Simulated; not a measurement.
# Ba4Si4N8, PBE: a self-consistent calculation at fixed positions

Program: an electronic-structure code (development build), plane waves with its own PAW datasets. The cell is strained, with displaced atoms. It was generated, and needn't be a real material.

## Input

Lengths are in Å, energies in eV and positions fractional. Keys for the starting density, mixing and convergence are left out.

```yaml
crystal:
  lattice:
    - [5.456492, 0.009763, 0.002421]
    - [2.718352, -5.55093, -0.004967]
    - [-0.003276, -0.008249, -7.420132]
  atoms:
    - { symbol: Ba, position: [0.325578, 0.327306, 0.935087] }
    - { symbol: Ba, position: [0.171875, 0.67161, 0.438702] }
    - { symbol: Ba, position: [0.678977, 0.661476, 0.068448] }
    - { symbol: Ba, position: [0.835453, 0.332701, 0.568756] }
    - { symbol: Si, position: [0.049265, 0.903095, 0.865155] }
    - { symbol: Si, position: [0.449492, 0.096287, 0.358804] }
    - { symbol: Si, position: [0.946835, 0.097385, 0.137038] }
    - { symbol: Si, position: [0.537762, 0.900683, 0.648075] }
    - { symbol: "N", position: [0.393234, 0.20883, 0.574828] }
    - { symbol: "N", position: [0.100276, 0.805375, 0.079172] }
    - { symbol: "N", position: [0.603529, 0.795698, 0.42351] }
    - { symbol: "N", position: [0.902918, 0.209612, 0.919323] }
    - { symbol: "N", position: [0.36018, 0.798693, 0.758253] }
    - { symbol: "N", position: [0.160954, 0.202428, 0.250964] }
    - { symbol: "N", position: [0.65013, 0.186989, 0.25578] }
    - { symbol: "N", position: [0.844303, 0.807134, 0.753175] }
kpoints:
  mp_grid: { grid: [4, 3, 3], shift: [0.0, 0.5, 0.5] }
magnetization:
  spin_polarized: false
scf:
  occupations: { method: fermi_dirac }
  lower_state_search: "off"
hamiltonian:
  pseudopotentials: { kind: paw }
  xc: pbe
basis:
  ecutwfc: 420
```

## Result

- Free energy: -29429.9606 eV per cell, -1839.3725 eV per atom (its zero depends on the PAW datasets)
- Energy extrapolated to zero smearing: -29429.9606 eV per cell
- Valence electrons: 96
- k-points at the start of the run: 19
- Spin: not polarised

Electrons near each atom are the smooth valence density's integral over a sphere (radii in Å: Ba 1.40, Si 1.40, N 1.02). The spheres may overlap, only waves up to 11 Å⁻¹ are summed, and the values aren't ionic charges.

| Atom | Electrons |
|---|---|
| Ba 1 | 7.47 |
| Ba 2 | 7.47 |
| Ba 3 | 7.47 |
| Ba 4 | 7.47 |
| Si 5 | 6.27 |
| Si 6 | 6.68 |
| Si 7 | 6.12 |
| Si 8 | 6.26 |
| N 9 | 5.16 |
| N 10 | 5.27 |
| N 11 | 5.17 |
| N 12 | 5.19 |
| N 13 | 5.27 |
| N 14 | 5.20 |
| N 15 | 5.24 |
| N 16 | 5.19 |

Long-wave Fourier components of the smooth valence density, as the integral over the cell of the density times exp(-iG·r), in electrons:

| h k l | d, Å | Re | Im |
|---|---|---|---|
| 0 0 1 | 7.420 | 0.19 | 0.21 |
| 0 1 0 | 5.556 | 6.28 | -0.26 |
| 1 0 0 | 4.905 | 0.13 | -0.23 |
| 1 1 0 | 4.891 | -1.24 | -0.62 |
| 0 1 1 | 4.452 | -3.88 | -0.27 |
| 0 1 -1 | 4.443 | 4.39 | 0.42 |
| 1 0 -1 | 4.095 | 7.64 | 0.03 |
| 1 0 1 | 4.088 | 7.37 | 0.26 |
| 1 1 1 | 4.084 | 6.92 | -0.16 |
| 1 1 -1 | 4.083 | 5.21 | -0.73 |
| 0 0 2 | 3.710 | 4.56 | 0.62 |
| 0 1 2 | 3.088 | -8.09 | 0.47 |
| 0 1 -2 | 3.082 | -8.00 | -0.60 |
| 1 -1 0 | 3.070 | 0.53 | 0.28 |

This state isn't known to be the ground state.
